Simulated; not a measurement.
# Hf2Si2Se2B, a composed functional: a self-consistent calculation at fixed positions

Program: an electronic-structure code (development build), plane waves with its own PAW datasets. The cell is a crystal's, with a point defect. It was generated, and needn't be a real material.

## Input

Lengths are in Å, energies in eV and positions fractional. Keys for the starting density, mixing and convergence are left out.

```yaml
crystal:
  lattice:
    - [3.804112, 0.039828, -0.001615]
    - [0.039828, 3.79486, -0.014622]
    - [-0.003703, -0.033513, 8.795288]
  atoms:
    - { symbol: Hf, position: [0.00954, 0.502049, 0.257042] }
    - { symbol: Hf, position: [0.493668, 0.98409, 0.734745] }
    - { symbol: Si, position: [0.999036, 0.998391, 0.003786] }
    - { symbol: Si, position: [0.497785, 0.500377, 0.999288] }
    - { symbol: Se, position: [0.00301, 0.474636, 0.611159] }
    - { symbol: Se, position: [0.499174, 0.975635, 0.377249] }
    - { symbol: B, position: [0.451272, 0.521224, 0.467942] }
kpoints:
  mp_grid: { grid: [5, 5, 2], shift: [0.5, 0.5, 0.5] }
magnetization:
  spin_polarized: false
scf:
  occupations: { method: cold, width: 0.0658 }
  lower_state_search: "off"
hamiltonian:
  pseudopotentials: { kind: paw }
  xc: { exchange: { pbe: 0.9, rpbe: 0.1 }, correlation: lyp }
total_charge: 2
basis:
  ecutwfc: 420
```

## Result

- Free energy: -43818.6764 eV per cell, -6259.8109 eV per atom (its zero depends on the PAW datasets)
- Energy extrapolated to zero smearing: -43818.6764 eV per cell
- Valence electrons: 93
- k-points at the start of the run: 25
- Spin: not polarised

Electrons near each atom are the smooth valence density's integral over a sphere (radii in Å: Hf 1.40, Si 1.40, Se 1.40, B 1.15). The spheres may overlap, only waves up to 11 Å⁻¹ are summed, and the values aren't ionic charges.

| Atom | Electrons |
|---|---|
| Hf 1 | 23.68 |
| Hf 2 | 23.55 |
| Si 3 | 3.09 |
| Si 4 | 3.05 |
| Se 5 | 15.07 |
| Se 6 | 15.29 |
| B 7 | 2.89 |

Long-wave Fourier components of the smooth valence density, as its integral over the cell times exp(-iG·r), in electrons:

| h k l | d, Å | Re | Im |
|---|---|---|---|
| 0 0 1 | 8.795 | -21.6 | -1.52 |
| 0 0 2 | 4.397 | -32.6 | -1.22 |
| 1 0 0 | 3.804 | -1.67 | -2.89 |
| 0 1 0 | 3.794 | -1.90 | 2.46 |
| 0 1 -1 | 3.494 | 0.32 | -22.5 |
| 1 0 -1 | 3.492 | 2.32 | 22.3 |
| 1 0 1 | 3.490 | 1.52 | -20.6 |
| 0 1 1 | 3.474 | 2.13 | 21.9 |
| 0 0 3 | 2.932 | 20.4 | 1.12 |
| 0 1 -2 | 2.884 | 0.77 | -17.5 |
| 1 0 -2 | 2.878 | 0.24 | 18.2 |
| 1 0 2 | 2.876 | 0.21 | -15.6 |
| 0 1 2 | 2.862 | -5.32 | 13.5 |
| 1 1 0 | 2.715 | -49.5 | -3.85 |

This state isn't known to be the ground state.
